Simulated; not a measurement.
# Si4Nb4Ir4, PBE with spin-orbit coupling: a self-consistent calculation at fixed positions

Program: an electronic-structure code (development build), plane waves with its own PAW datasets. The cell matches entry 7222610 of the Crystallography Open Database, at 1.045 times its volume per atom.

## Input

Lengths are in Å, energies in eV and positions fractional. Keys for the starting density, mixing and convergence are left out.

```yaml
crystal:
  lattice:
    - [6.507344, 0.0, 0.0]
    - [0.0, 3.850807, 0.0]
    - [0.0, 0.0, 7.3844]
  atoms:
    - { symbol: Si, position: [0.7296, 0.25, 0.3745] }
    - { symbol: Si, position: [0.7704, 0.75, 0.8745] }
    - { symbol: Si, position: [0.2296, 0.25, 0.1255] }
    - { symbol: Si, position: [0.2704, 0.75, 0.6255] }
    - { symbol: Nb, position: [0.976, 0.25, 0.6723] }
    - { symbol: Nb, position: [0.524, 0.75, 0.1723] }
    - { symbol: Nb, position: [0.476, 0.25, 0.8277] }
    - { symbol: Nb, position: [0.024, 0.75, 0.3277] }
    - { symbol: Ir, position: [0.35432, 0.25, 0.43691] }
    - { symbol: Ir, position: [0.14568, 0.75, 0.93691] }
    - { symbol: Ir, position: [0.85432, 0.25, 0.06309] }
    - { symbol: Ir, position: [0.64568, 0.75, 0.56309] }
kpoints:
  mp_grid: { grid: [3, 5, 3], shift: [0.5, 0.0, 0.5] }
magnetization:
  noncollinear: true
  spin_orbit: true
scf:
  occupations: { method: gaussian, width: 0.0484 }
hamiltonian:
  pseudopotentials: { kind: paw_fr }
  xc: pbe
basis:
  ecutwfc: 420
```

## Result

- Free energy: -68635.2449 eV per cell, -5719.6037 eV per atom (its zero depends on the PAW datasets)
- Energy extrapolated to zero smearing: -68635.2419 eV per cell
- Valence electrons: 136
- k-points at the start of the run: 12
- Spin: spinor wavefunctions, with every site's spin moment under 0.01 μB

Electrons near each atom are the smooth valence density's integral over a sphere (radii in Å: Si 1.40, Nb 1.40, Ir 1.40). The spheres may overlap, only waves up to 11 Å⁻¹ are summed, and the values aren't ionic charges.

| Atom | Electrons |
|---|---|
| Si 1 | 4.06 |
| Si 2 | 4.06 |
| Si 3 | 4.06 |
| Si 4 | 4.06 |
| Nb 5 | 11.26 |
| Nb 6 | 11.26 |
| Nb 7 | 11.26 |
| Nb 8 | 11.26 |
| Ir 9 | 16.25 |
| Ir 10 | 16.25 |
| Ir 11 | 16.25 |
| Ir 12 | 16.25 |

Long-wave Fourier components of the smooth valence density, as its integral over the cell times exp(-iG·r), in electrons:

| h k l | d, Å | Re | Im |
|---|---|---|---|
| 1 0 1 | 4.882 | 13.3 | 0.00 |
| 1 0 -1 | 4.882 | 13.3 | 0.00 |
| 0 0 2 | 3.692 | 14.8 | 0.00 |
| 0 1 1 | 3.414 | 5.70 | 0.00 |
| 0 1 -1 | 3.414 | -5.70 | 0.00 |
| 2 0 0 | 3.254 | 11.8 | 0.00 |
| 1 0 2 | 3.211 | 22.4 | 0.00 |
| 1 0 -2 | 3.211 | -22.4 | 0.00 |
| 1 1 1 | 3.023 | 24.3 | 0.00 |
| 1 1 -1 | 3.023 | 24.3 | 0.00 |
| 1 -1 1 | 3.023 | -24.3 | 0.00 |
| 1 -1 -1 | 3.023 | -24.3 | 0.00 |
| 2 0 1 | 2.978 | 6.98 | 0.00 |
| 2 0 -1 | 2.978 | -6.98 | 0.00 |

This state isn't known to be the ground state.
